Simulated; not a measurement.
# Rb2Ta2O6, r2SCAN: a self-consistent calculation at fixed positions

Program: an electronic-structure code (development build), plane waves with its own PAW datasets. The cell is a known structure type with other elements put in, then strained and with its atoms displaced. It was generated, and needn't be a real material.

## Input

Lengths are in Å, energies in eV and positions fractional. Keys for the starting density, mixing and convergence are left out.

```yaml
crystal:
  lattice:
    - [5.770271, -0.106491, -0.203474]
    - [-2.97736, 5.208067, 0.053579]
    - [-3.084667, 1.725391, 4.995458]
  atoms:
    - { symbol: Rb, position: [0.99159, 0.979611, 0.002959] }
    - { symbol: Rb, position: [0.450387, 0.481709, 0.48128] }
    - { symbol: Ta, position: [0.219462, 0.797128, 0.622145] }
    - { symbol: Ta, position: [0.758648, 0.28975, 0.203399] }
    - { symbol: O, position: [0.352867, 0.06813, 0.821206] }
    - { symbol: O, position: [0.941338, 0.451968, 0.883754] }
    - { symbol: O, position: [0.487958, 0.571474, 0.838094] }
    - { symbol: O, position: [0.47279, 0.058562, 0.37558] }
    - { symbol: O, position: [0.037145, 0.556681, 0.364208] }
    - { symbol: O, position: [0.893552, 0.903866, 0.388647] }
kpoints:
  mp_grid: { grid: [4, 4, 4], shift: [0.5, 0.5, 0.0] }
magnetization:
  spin_polarized: false
scf:
  occupations: { method: fermi_dirac }
  lower_state_search: "off"
hamiltonian:
  pseudopotentials: { kind: paw }
  xc: r2scan
basis:
  ecutwfc: 500
```

## Result

- Free energy: -29861.3485 eV per cell, -2986.1348 eV per atom (its zero depends on the PAW datasets)
- Energy extrapolated to zero smearing: -29861.3485 eV per cell
- Valence electrons: 80
- k-points at the start of the run: 32
- Spin: not polarised

Electrons near each atom are the smooth valence density's integral over a sphere (radii in Å: Rb 1.40, Ta 1.40, O 0.95). The spheres may overlap, only waves up to 11 Å⁻¹ are summed, and the values aren't ionic charges.

| Atom | Electrons |
|---|---|
| Rb 1 | 7.69 |
| Rb 2 | 7.75 |
| Ta 3 | 11.41 |
| Ta 4 | 11.21 |
| O 5 | 5.64 |
| O 6 | 5.59 |
| O 7 | 5.68 |
| O 8 | 5.76 |
| O 9 | 5.86 |
| O 10 | 5.79 |

Long-wave Fourier components of the smooth valence density, as the integral over the cell of the density times exp(-iG·r), in electrons:

| h k l | d, Å | Re | Im |
|---|---|---|---|
| 1 -1 -1 | 4.904 | 2.00 | -3.37 |
| 0 0 1 | 4.900 | -6.16 | -1.39 |
| 0 1 0 | 4.893 | -0.33 | 1.55 |
| 1 0 0 | 4.593 | 3.03 | -3.10 |
| 1 0 -1 | 4.245 | -10.1 | 14.6 |
| 0 1 1 | 4.178 | -9.06 | -11.1 |
| 1 -1 0 | 4.096 | -10.4 | -10.7 |
| 1 -1 -2 | 3.059 | 12.8 | -1.06 |
| 0 1 -1 | 3.021 | 7.49 | -6.26 |
| 1 -2 -1 | 2.999 | 14.2 | 0.24 |
| 1 1 0 | 2.902 | 9.57 | 0.98 |
| 2 -1 -1 | 2.878 | 6.94 | 3.54 |
| 1 0 1 | 2.856 | 16.8 | 1.06 |
| 1 0 -2 | 2.609 | 5.48 | -1.79 |

This state isn't known to be the ground state.
